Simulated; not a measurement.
# YBaFe2O4, PBE +U: a self-consistent calculation at fixed positions

Program: an electronic-structure code (development build), plane waves with its own PAW datasets. The cell is a crystal's, with a point defect. It was generated, and needn't be a real material.

## Input

Lengths are in Å, energies in eV and positions fractional. Keys for the starting density, mixing and convergence are left out.

```yaml
crystal:
  lattice:
    - [4.06313, -0.016428, 0.007331]
    - [-0.016345, 3.989599, 0.063743]
    - [0.0141, 0.123223, 7.689265]
  atoms:
    - { symbol: "Y", position: [0.040722, 0.035874, 0.514434] }
    - { symbol: Ba, position: [0.005737, 0.955342, 0.98913] }
    - { symbol: Fe, position: [0.538621, 0.535742, 0.252445] }
    - { symbol: Fe, position: [0.530004, 0.53947, 0.700748] }
    - { symbol: O, position: [0.522733, 0.520925, 0.99198] }
    - { symbol: O, position: [0.434057, 0.020986, 0.27733] }
    - { symbol: O, position: [0.98107, 0.468521, 0.293698] }
    - { symbol: O, position: [0.007428, 0.47846, 0.701669] }
kpoints:
  mp_grid: { grid: [5, 5, 3], shift: [0.0, 0.0, 0.0] }
magnetization:
  spin_polarized: true
scf:
  occupations: { method: fermi_dirac }
hamiltonian:
  pseudopotentials: { kind: paw }
  xc: pbe
  hubbard:
    projectors: all-electron-ortho-atomic
    sites: [{ species: Fe, l: d, u_eff: 2.76 }]
basis:
  ecutwfc: 420
```

## Result

- Free energy: -21030.5774 eV per cell, -2628.8222 eV per atom (its zero depends on the PAW datasets)
- Energy extrapolated to zero smearing: -21030.5378 eV per cell
- Valence electrons: 77
- k-points at the start of the run: 38
- Spin: collinear
- Total spin moment of the cell: about -7.8 μB

Electrons near each atom are the smooth valence density's integral over a sphere (radii in Å: Y 1.40, Ba 1.40, Fe 1.40, O 0.95). The spheres may overlap, only waves up to 11 Å⁻¹ are summed, and the values aren't ionic charges. The spin moments are the program's own, from other spheres that don't overlap.

| Atom | Electrons | Spin moment, μB |
|---|---|---|
| Y 1 | 8.79 | 0.04 |
| Ba 2 | 7.39 | 0.01 |
| Fe 3 | 15.76 | -3.51 |
| Fe 4 | 15.34 | -3.00 |
| O 5 | 5.62 | -0.17 |
| O 6 | 5.63 | -0.20 |
| O 7 | 5.66 | -0.21 |
| O 8 | 5.66 | -0.06 |

Long-wave Fourier components of the smooth valence density, as its integral over the cell times exp(-iG·r), in electrons:

| h k l | d, Å | Re | Im |
|---|---|---|---|
| 0 0 1 | 7.686 | -4.49 | -4.76 |
| 1 0 0 | 4.063 | -13.0 | 2.61 |
| 0 1 0 | 3.988 | -23.4 | 4.20 |
| 0 0 2 | 3.843 | -19.6 | -5.51 |
| 1 0 1 | 3.598 | -4.84 | 6.89 |
| 0 1 1 | 3.587 | -1.99 | -0.74 |
| 1 0 -1 | 3.586 | -4.10 | -3.63 |
| 0 1 -1 | 3.494 | 0.19 | 6.49 |
| 1 -1 0 | 2.858 | 21.7 | -1.84 |
| 1 1 0 | 2.834 | 18.4 | -15.3 |
| 0 1 2 | 2.813 | 26.8 | 4.01 |
| 1 0 2 | 2.797 | 20.0 | -0.04 |
| 1 0 -2 | 2.787 | 17.9 | -7.17 |
| 0 1 -2 | 2.724 | 23.3 | -8.89 |

This state isn't known to be the ground state.
